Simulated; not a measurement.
# Pt8Bi16Hg, BLYP: a self-consistent calculation at fixed positions

Program: an electronic-structure code (development build), plane waves with its own PAW datasets. The cell is a crystal's, with a point defect. It was generated, and needn't be a real material.

## Input

Lengths are in Å, energies in eV and positions fractional. Keys for the starting density, mixing and convergence are left out.

```yaml
crystal:
  lattice:
    - [6.481082, 0.03392, -6.590026]
    - [0.041093, 6.660364, 0.007173]
    - [6.540419, 0.048266, 6.649364]
  atoms:
    - { symbol: Pt, position: [0.991405, 0.955252, 0.032354] }
    - { symbol: Pt, position: [0.525427, 0.02475, 0.507545] }
    - { symbol: Pt, position: [0.982141, 0.966599, 0.47097] }
    - { symbol: Pt, position: [0.476943, 0.014162, 0.985209] }
    - { symbol: Pt, position: [0.256885, 0.491586, 0.227886] }
    - { symbol: Pt, position: [0.725007, 0.537147, 0.753531] }
    - { symbol: Pt, position: [0.258545, 0.483163, 0.760079] }
    - { symbol: Pt, position: [0.742599, 0.50932, 0.224666] }
    - { symbol: Bi, position: [0.02144, 0.399906, 0.36585] }
    - { symbol: Bi, position: [0.507641, 0.347929, 0.887962] }
    - { symbol: Bi, position: [0.126299, 0.617814, 0.010801] }
    - { symbol: Bi, position: [0.628073, 0.570293, 0.507919] }
    - { symbol: Bi, position: [0.126225, 0.117055, 0.737476] }
    - { symbol: Bi, position: [0.624735, 0.092284, 0.225787] }
    - { symbol: Bi, position: [0.257255, 0.888657, 0.39575] }
    - { symbol: Bi, position: [0.739742, 0.877065, 0.912129] }
    - { symbol: Bi, position: [0.995349, 0.598753, 0.654268] }
    - { symbol: Bi, position: [0.497197, 0.634865, 0.119439] }
    - { symbol: Bi, position: [0.363434, 0.428644, 0.495939] }
    - { symbol: Bi, position: [0.865515, 0.350187, 0.021068] }
    - { symbol: Bi, position: [0.386776, 0.88954, 0.755431] }
    - { symbol: Bi, position: [0.916741, 0.877624, 0.242392] }
    - { symbol: Bi, position: [0.261771, 0.15353, 0.099063] }
    - { symbol: Bi, position: [0.72937, 0.154235, 0.615093] }
    - { symbol: Hg, position: [0.181025, 0.199543, 0.450977] }
kpoints:
  mp_grid: { grid: [2, 3, 2], shift: [0.0, 0.5, 0.0] }
magnetization:
  spin_polarized: false
scf:
  occupations: { method: gaussian, width: 0.0155 }
  lower_state_search: "off"
hamiltonian:
  pseudopotentials: { kind: paw }
  xc: blyp
basis:
  ecutwfc: 420
```

## Result

- Free energy: -313012.4591 eV per cell, -12520.4984 eV per atom (its zero depends on the PAW datasets)
- Energy extrapolated to zero smearing: -313012.4580 eV per cell
- Valence electrons: 404
- k-points at the start of the run: 8
- Spin: not polarised

Electrons near each atom are the smooth valence density's integral over a sphere (radii in Å: Pt 1.40, Bi 1.40, Hg 1.40). The spheres may overlap, only waves up to 11 Å⁻¹ are summed, and the values aren't ionic charges.

| Atom | Electrons |
|---|---|
| Pt 1 | 17.66 |
| Pt 2 | 17.29 |
| Pt 3 | 17.48 |
| Pt 4 | 17.68 |
| Pt 5 | 17.46 |
| Pt 6 | 17.26 |
| Pt 7 | 17.15 |
| Pt 8 | 17.18 |
| Bi 9 | 13.58 |
| Bi 10 | 13.18 |
| Bi 11 | 13.14 |
| Bi 12 | 13.12 |
| Bi 13 | 13.00 |
| Bi 14 | 12.96 |
| Bi 15 | 13.32 |
| Bi 16 | 13.01 |
| Bi 17 | 12.94 |
| Bi 18 | 13.08 |
| Bi 19 | 13.38 |
| Bi 20 | 13.03 |
| Bi 21 | 13.09 |
| Bi 22 | 13.70 |
| Bi 23 | 13.12 |
| Bi 24 | 13.15 |
| Hg 25 | 20.12 |

Long-wave Fourier components of the smooth valence density, as its integral over the cell times exp(-iG·r), in electrons:

| h k l | d, Å | Re | Im |
|---|---|---|---|
| 0 0 1 | 9.325 | -4.31 | -11.3 |
| 1 0 0 | 9.242 | 0.29 | -17.5 |
| 0 1 0 | 6.660 | 0.89 | -16.1 |
| 1 0 -1 | 6.620 | -5.30 | 31.1 |
| 1 0 1 | 6.510 | -13.1 | -1.88 |
| 0 1 1 | 5.447 | -3.96 | 11.9 |
| 1 1 0 | 5.422 | -15.2 | 4.17 |
| 0 1 -1 | 5.393 | -1.09 | 21.1 |
| 1 -1 0 | 5.384 | 20.6 | -6.24 |
| 1 -1 -1 | 4.700 | -18.9 | 7.19 |
| 1 1 -1 | 4.690 | -2.52 | 18.2 |
| 1 1 1 | 4.685 | 5.82 | 6.30 |
| 0 0 2 | 4.663 | 22.3 | -6.66 |
| 1 -1 1 | 4.627 | -6.46 | -13.8 |

This state isn't known to be the ground state.
